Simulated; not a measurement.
# Ni3Ho3, PBE: a self-consistent calculation at fixed positions

Program: an electronic-structure code (development build), plane waves with its own PAW datasets. The cell is a slab in vacuum. It was generated, and needn't be a real material.

## Input

Lengths are in Å, energies in eV and positions fractional. Keys for the starting density, mixing and convergence are left out.

```yaml
crystal:
  lattice:
    - [3.367637, 0.0, 0.0]
    - [-0.047441, 3.340257, 0.0]
    - [0.0, 0.0, 22.320814]
  atoms:
    - { symbol: Ni, position: [0.016782, 0.967931, 0.113065] }
    - { symbol: Ni, position: [0.056888, 0.006297, 0.270287] }
    - { symbol: Ni, position: [0.015035, 0.961676, 0.420162] }
    - { symbol: Ho, position: [0.46884, 0.492818, 0.03855] }
    - { symbol: Ho, position: [0.521982, 0.517535, 0.186744] }
    - { symbol: Ho, position: [0.553738, 0.493692, 0.339473] }
kpoints:
  mp_grid: { grid: [5, 5, 1], shift: [0.0, 0.5, 0.0] }
magnetization:
  spin_polarized: false
scf:
  occupations: { method: fermi_dirac }
  lower_state_search: "off"
hamiltonian:
  pseudopotentials: { kind: paw }
  xc: pbe
basis:
  ecutwfc: 420
```

## Result

- Free energy: -51469.3652 eV per cell, -8578.2275 eV per atom (its zero depends on the PAW datasets)
- Energy extrapolated to zero smearing: -51468.2685 eV per cell
- Valence electrons: 117
- k-points at the start of the run: 13
- Spin: not polarised

Electrons near each atom are the smooth valence density's integral over a sphere (radii in Å: Ni 1.38, Ho 1.40). The spheres may overlap, only waves up to 11 Å⁻¹ are summed, and the values aren't ionic charges.

| Atom | Electrons |
|---|---|
| Ni 1 | 17.55 |
| Ni 2 | 17.48 |
| Ni 3 | 17.12 |
| Ho 4 | 19.02 |
| Ho 5 | 19.03 |
| Ho 6 | 19.03 |

Long-wave Fourier components of the smooth valence density, as its integral over the cell times exp(-iG·r), in electrons:

| h k l | d, Å | Re | Im |
|---|---|---|---|
| 0 0 1 | 22.321 | 12.7 | -79.8 |
| 0 0 2 | 11.160 | -9.96 | -3.78 |
| 0 0 3 | 7.440 | 11.7 | -23.7 |
| 0 0 4 | 5.580 | -9.89 | -9.02 |
| 0 0 5 | 4.464 | 4.57 | -8.78 |
| 0 0 6 | 3.720 | -4.09 | -3.96 |
| 1 0 0 | 3.367 | -0.49 | -3.89 |
| 0 1 0 | 3.340 | -1.24 | 6.09 |
| 1 0 1 | 3.330 | -16.7 | -5.02 |
| 1 0 -1 | 3.330 | -13.9 | -2.68 |
| 0 1 1 | 3.304 | -11.3 | -1.41 |
| 0 1 -1 | 3.304 | -18.9 | 0.55 |
| 1 0 2 | 3.224 | -3.13 | 3.79 |
| 1 0 -2 | 3.224 | 3.39 | -7.75 |

This state isn't known to be the ground state.
